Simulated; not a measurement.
# Na2Sb2Ti2O, r2SCAN: a self-consistent calculation at fixed positions

Program: an electronic-structure code (development build), plane waves with its own PAW datasets. The cell is a crystal's, with a point defect. It was generated, and needn't be a real material.

## Input

Lengths are in Å, energies in eV and positions fractional. Keys for the starting density, mixing and convergence are left out.

```yaml
crystal:
  lattice:
    - [-0.083268, 4.211166, -0.105496]
    - [4.152898, -0.083268, 0.048454]
    - [1.938214, 2.274275, -8.326793]
  atoms:
    - { symbol: Na, position: [0.145603, 0.144668, 0.744224] }
    - { symbol: Sb, position: [0.90332, 0.929723, 0.228143] }
    - { symbol: Na, position: [0.342498, 0.334764, 0.359415] }
    - { symbol: Sb, position: [0.699893, 0.723766, 0.622855] }
    - { symbol: Ti, position: [0.483672, 0.988179, 0.997669] }
    - { symbol: Ti, position: [0.074351, 0.496865, 0.99809] }
    - { symbol: O, position: [0.510457, 0.466797, 0.026986] }
kpoints:
  mp_grid: { grid: [5, 5, 2], shift: [0.0, 0.0, 0.5] }
magnetization:
  spin_polarized: false
scf:
  occupations: { method: fermi_dirac }
  lower_state_search: "off"
hamiltonian:
  pseudopotentials: { kind: paw }
  xc: r2scan
basis:
  ecutwfc: 500
```

## Result

- Free energy: -21555.0527 eV per cell, -3079.2932 eV per atom (its zero depends on the PAW datasets)
- Energy extrapolated to zero smearing: -21554.9633 eV per cell
- Valence electrons: 78
- k-points at the start of the run: 25
- Spin: not polarised

Electrons near each atom are the smooth valence density's integral over a sphere (radii in Å: Na 1.40, Sb 1.40, Ti 1.40, O 0.95). The spheres may overlap, only waves up to 11 Å⁻¹ are summed, and the values aren't ionic charges.

| Atom | Electrons |
|---|---|
| Na 1 | 8.48 |
| Sb 2 | 13.29 |
| Na 3 | 8.25 |
| Sb 4 | 13.01 |
| Ti 5 | 11.00 |
| Ti 6 | 11.09 |
| O 7 | 5.74 |

Long-wave Fourier components of the smooth valence density, as its integral over the cell times exp(-iG·r), in electrons:

| h k l | d, Å | Re | Im |
|---|---|---|---|
| 0 0 1 | 8.289 | 14.1 | -2.78 |
| 0 0 2 | 4.144 | 3.42 | -8.77 |
| 1 0 1 | 4.125 | 0.40 | -10.2 |
| 0 1 0 | 4.046 | 4.02 | 2.77 |
| 1 0 0 | 4.028 | 0.11 | -0.05 |
| 0 1 1 | 4.005 | -2.16 | -6.13 |
| 1 0 2 | 3.429 | -0.14 | -4.44 |
| 0 1 -1 | 3.354 | 1.85 | -0.86 |
| 0 1 2 | 3.284 | -0.59 | -0.49 |
| 1 0 -1 | 3.269 | -0.16 | -4.13 |
| 1 -1 0 | 3.013 | 21.5 | 4.39 |
| 1 1 1 | 2.898 | 20.1 | -7.12 |
| 1 -1 1 | 2.880 | -18.1 | -0.44 |
| 1 -1 -1 | 2.786 | -17.8 | 3.11 |

This state isn't known to be the ground state.
